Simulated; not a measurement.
# PrO2, PBE +U with spin-orbit coupling: a self-consistent calculation at fixed positions

Program: an electronic-structure code (development build), plane waves with its own PAW datasets. The cell is a known structure type with other elements put in, at an estimated volume, with no exact symmetry. It was generated, and needn't be a real material.

## Input

Lengths are in Å, energies in eV and positions fractional. Keys for the starting density, mixing and convergence are left out.

```yaml
crystal:
  lattice:
    - [0.0, 2.73135856, 2.73135856]
    - [2.73135856, 0.0, 2.73135856]
    - [2.73135856, 2.73135856, 0.0]
  atoms:
    - { symbol: Pr, position: [0.983410328, 0.993442672, 0.012787215] }
    - { symbol: O, position: [0.241409648, 0.26547858, 0.258413502] }
    - { symbol: O, position: [0.748818171, 0.75303975, 0.763836344] }
kpoints:
  mp_grid: { grid: [6, 6, 6], shift: [0.0, 0.0, 0.0] }
magnetization:
  noncollinear: true
  spin_orbit: true
scf:
  occupations: { method: fermi_dirac, width: 0.0426 }
hamiltonian:
  pseudopotentials: { kind: paw_fr }
  xc: pbe
  hubbard:
    projectors: all-electron-ortho-atomic
    sites: [{ species: Pr, l: f, u_eff: 6.93 }]
    double_counting: amf
basis:
  ecutwfc: 420
```

## Result

- Free energy: -8083.1255 eV per cell, -2694.3752 eV per atom (its zero depends on the PAW datasets)
- Energy extrapolated to zero smearing: -8083.1165 eV per cell
- Valence electrons: 25
- k-points at the start of the run: 112
- Spin: spinor wavefunctions, with every site's spin moment under 0.01 μB

Electrons near each atom are the smooth valence density's integral over a sphere (radii in Å: Pr 1.40, O 0.95). The spheres may overlap, only waves up to 11 Å⁻¹ are summed, and the values aren't ionic charges.

| Atom | Electrons |
|---|---|
| Pr 1 | 10.59 |
| O 2 | 5.63 |
| O 3 | 5.63 |

Eigenvalues of the Hubbard occupation matrices (spin and orbital together):

- Pr 1 4f: 0.02 0.02 0.02 0.02 0.02 0.02 0.03 0.03 0.03 0.03 0.09 0.09 0.94 0.94

Long-wave Fourier components of the smooth valence density, as its integral over the cell times exp(-iG·r), in electrons:

| h k l | d, Å | Re | Im |
|---|---|---|---|
| 0 0 1 | 3.154 | 6.20 | -0.50 |
| 0 1 0 | 3.154 | 5.69 | 0.26 |
| 1 0 0 | 3.154 | 6.25 | 0.63 |
| 1 1 1 | 3.154 | 6.04 | 0.39 |
| 0 1 1 | 2.731 | -3.48 | 0.89 |
| 1 0 1 | 2.731 | -3.53 | 0.45 |
| 1 1 0 | 2.731 | -3.59 | 0.95 |
| 0 1 -1 | 1.931 | 7.86 | 0.33 |
| 1 0 -1 | 1.931 | 7.80 | 0.97 |
| 1 1 2 | 1.931 | 7.79 | -0.99 |
| 1 2 1 | 1.931 | 7.80 | -0.67 |
| 1 -1 0 | 1.931 | 7.85 | 0.64 |
| 2 1 1 | 1.931 | 7.83 | -0.02 |
| 0 1 2 | 1.647 | 1.09 | -0.14 |

A later search on this cell and these settings reached a state 276 meV per atom lower, so the state above isn't the ground state. An open f shell has many self-consistent states, and a run often ends in a higher one.
